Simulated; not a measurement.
# Pb2Tl4Hf2Se8, LDA: a self-consistent calculation at fixed positions

Program: an electronic-structure code (development build), plane waves with its own PAW datasets. The cell is a slab in vacuum. It was generated, and needn't be a real material.

## Input

Lengths are in Å, energies in eV and positions fractional. Keys for the starting density, mixing and convergence are left out.

```yaml
crystal:
  lattice:
    - [8.409193, 0.0, 0.0]
    - [4.094088, 7.864213, 0.0]
    - [0.0, 0.0, 22.39982199]
  atoms:
    - { symbol: Pb, position: [0.540481, 0.244298, 0.61535462] }
    - { symbol: Pb, position: [0.32346, 0.118163, 0.4659707] }
    - { symbol: Tl, position: [0.013837, 0.772036, 0.6205327] }
    - { symbol: Tl, position: [0.546465, 0.726703, 0.60838225] }
    - { symbol: Tl, position: [0.860031, 0.596386, 0.46736418] }
    - { symbol: Tl, position: [0.340709, 0.617841, 0.47992292] }
    - { symbol: Hf, position: [0.028888, 0.249236, 0.60828923] }
    - { symbol: Hf, position: [0.847349, 0.085756, 0.46943628] }
    - { symbol: Se, position: [0.010211, 0.21914, 0.40418898] }
    - { symbol: Se, position: [0.144648, 0.977816, 0.53619942] }
    - { symbol: Se, position: [0.976994, 0.832645, 0.39516012] }
    - { symbol: Se, position: [0.754345, 0.349283, 0.54052656] }
    - { symbol: Se, position: [0.155354, 0.383914, 0.55489208] }
    - { symbol: Se, position: [0.433969, 0.821451, 0.3794673] }
    - { symbol: Se, position: [0.684294, 0.985652, 0.53056247] }
    - { symbol: Se, position: [0.513191, 0.278964, 0.41344946] }
kpoints:
  mp_grid: { grid: [3, 3, 1], shift: [0.0, 0.5, 0.0] }
magnetization:
  spin_polarized: false
scf:
  occupations: { method: fermi_dirac }
  lower_state_search: "off"
hamiltonian:
  pseudopotentials: { kind: paw }
  xc: lda
efield:
  axis: 3
  dipole_correction: true
  amplitude: 0.081
basis:
  ecutwfc: 420
```

## Result

- Free energy: -141810.8285 eV per cell, -8863.1768 eV per atom (its zero depends on the PAW datasets)
- Energy extrapolated to zero smearing: -141810.6082 eV per cell
- Valence electrons: 260
- k-points at the start of the run: 5
- Spin: not polarised

Electrons near each atom are the smooth valence density's integral over a sphere (radii in Å: Pb 1.40, Tl 1.40, Hf 1.40, Se 1.40). The spheres may overlap, only waves up to 11 Å⁻¹ are summed, and the values aren't ionic charges.

| Atom | Electrons |
|---|---|
| Pb 1 | 11.92 |
| Pb 2 | 11.99 |
| Tl 3 | 11.15 |
| Tl 4 | 11.11 |
| Tl 5 | 11.16 |
| Tl 6 | 11.16 |
| Hf 7 | 24.14 |
| Hf 8 | 24.14 |
| Se 9 | 14.92 |
| Se 10 | 15.07 |
| Se 11 | 14.82 |
| Se 12 | 15.10 |
| Se 13 | 15.24 |
| Se 14 | 14.63 |
| Se 15 | 15.14 |
| Se 16 | 14.84 |

Long-wave Fourier components of the smooth valence density, as its integral over the cell times exp(-iG·r), in electrons:

| h k l | d, Å | Re | Im |
|---|---|---|---|
| 0 0 1 | 22.400 | -226 | 8.01 |
| 0 0 2 | 11.200 | 140 | -10.2 |
| 0 1 0 | 7.864 | 36.3 | -41.7 |
| 0 0 3 | 7.467 | -42.2 | 5.49 |
| 1 0 0 | 7.459 | 34.4 | 9.74 |
| 0 1 1 | 7.420 | -19.0 | 27.8 |
| 0 1 -1 | 7.420 | -45.8 | 50.7 |
| 1 1 0 | 7.372 | 21.5 | -10.5 |
| 1 0 1 | 7.077 | -31.7 | -1.54 |
| 1 0 -1 | 7.077 | -29.6 | -19.7 |
| 1 1 1 | 7.003 | -14.7 | -0.90 |
| 1 1 -1 | 7.003 | -24.8 | 15.0 |
| 0 1 2 | 6.436 | 3.29 | -13.6 |
| 0 1 -2 | 6.436 | 42.1 | -49.4 |

This state isn't known to be the ground state.
